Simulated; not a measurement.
# Dy2Sb4Ag2, PBE: a self-consistent calculation at fixed positions

Program: an electronic-structure code (development build), plane waves with its own PAW datasets. The cell is strained, with displaced atoms. It was generated, and needn't be a real material.

## Input

Lengths are in Å, energies in eV and positions fractional. Keys for the starting density, mixing and convergence are left out.

```yaml
crystal:
  lattice:
    - [4.183072, 0.000418, -0.004763]
    - [0.000418, 4.175509, -0.004805]
    - [-0.011673, -0.011776, 10.255201]
  atoms:
    - { symbol: Dy, position: [0.223923, 0.236795, 0.243803], spin: 5.0 }
    - { symbol: Dy, position: [0.753294, 0.786555, 0.735384], spin: 5.0 }
    - { symbol: Sb, position: [0.289514, 0.232342, 0.821157], spin: 0.0 }
    - { symbol: Sb, position: [0.69987, 0.721325, 0.179897], spin: 0.0 }
    - { symbol: Ag, position: [0.683034, 0.163382, 0.995093], spin: 0.0 }
    - { symbol: Ag, position: [0.261262, 0.74628, 0.020166], spin: 0.0 }
    - { symbol: Sb, position: [0.748316, 0.220621, 0.504508], spin: 0.0 }
    - { symbol: Sb, position: [0.247205, 0.716021, 0.513634], spin: 0.0 }
kpoints:
  mp_grid: { grid: [4, 4, 2], shift: [0.0, 0.0, 0.0] }
magnetization:
  spin_polarized: true
scf:
  occupations: { method: fermi_dirac }
hamiltonian:
  pseudopotentials: { kind: paw }
  xc: pbe
basis:
  ecutwfc: 420
```

## Result

- Free energy: -62332.3944 eV per cell, -7791.5493 eV per atom (its zero depends on the PAW datasets)
- Energy extrapolated to zero smearing: -62332.2256 eV per cell
- Valence electrons: 138
- k-points at the start of the run: 20
- Spin: collinear
- Total spin moment of the cell: about 9.5 μB

Electrons near each atom are the smooth valence density's integral over a sphere (radii in Å: Dy 1.40, Sb 1.40, Ag 1.40). The spheres may overlap, only waves up to 11 Å⁻¹ are summed, and the values aren't ionic charges. The spin moments are the program's own, from other spheres that don't overlap.

| Atom | Electrons | Spin moment, μB |
|---|---|---|
| Dy 1 | 17.89 | 4.66 |
| Dy 2 | 17.95 | 4.70 |
| Sb 3 | 13.38 | 0.00 |
| Sb 4 | 13.45 | -0.01 |
| Ag 5 | 18.41 | 0.00 |
| Ag 6 | 18.38 | 0.00 |
| Sb 7 | 13.20 | 0.00 |
| Sb 8 | 13.20 | 0.00 |

Long-wave Fourier components of the smooth valence density, as its integral over the cell times exp(-iG·r), in electrons:

| h k l | d, Å | Re | Im |
|---|---|---|---|
| 0 0 1 | 10.255 | 19.2 | -0.22 |
| 0 0 2 | 5.128 | 7.93 | -10.1 |
| 1 0 0 | 4.183 | -10.6 | -1.26 |
| 0 1 0 | 4.176 | 11.2 | 1.70 |
| 1 0 -1 | 3.876 | 2.64 | -1.77 |
| 0 1 -1 | 3.870 | 15.1 | -5.03 |
| 1 0 1 | 3.870 | -21.8 | -4.78 |
| 0 1 1 | 3.864 | -1.16 | 5.18 |
| 0 0 3 | 3.418 | -9.76 | 0.09 |
| 1 0 -2 | 3.245 | -15.7 | -0.69 |
| 0 1 -2 | 3.241 | -18.3 | -0.42 |
| 1 0 2 | 3.238 | 4.95 | -0.46 |
| 0 1 2 | 3.234 | 23.6 | 4.03 |
| 1 1 0 | 2.955 | -3.74 | 10.5 |

This state isn't known to be the ground state. An open f shell has many self-consistent states, and a run often ends in a higher one.
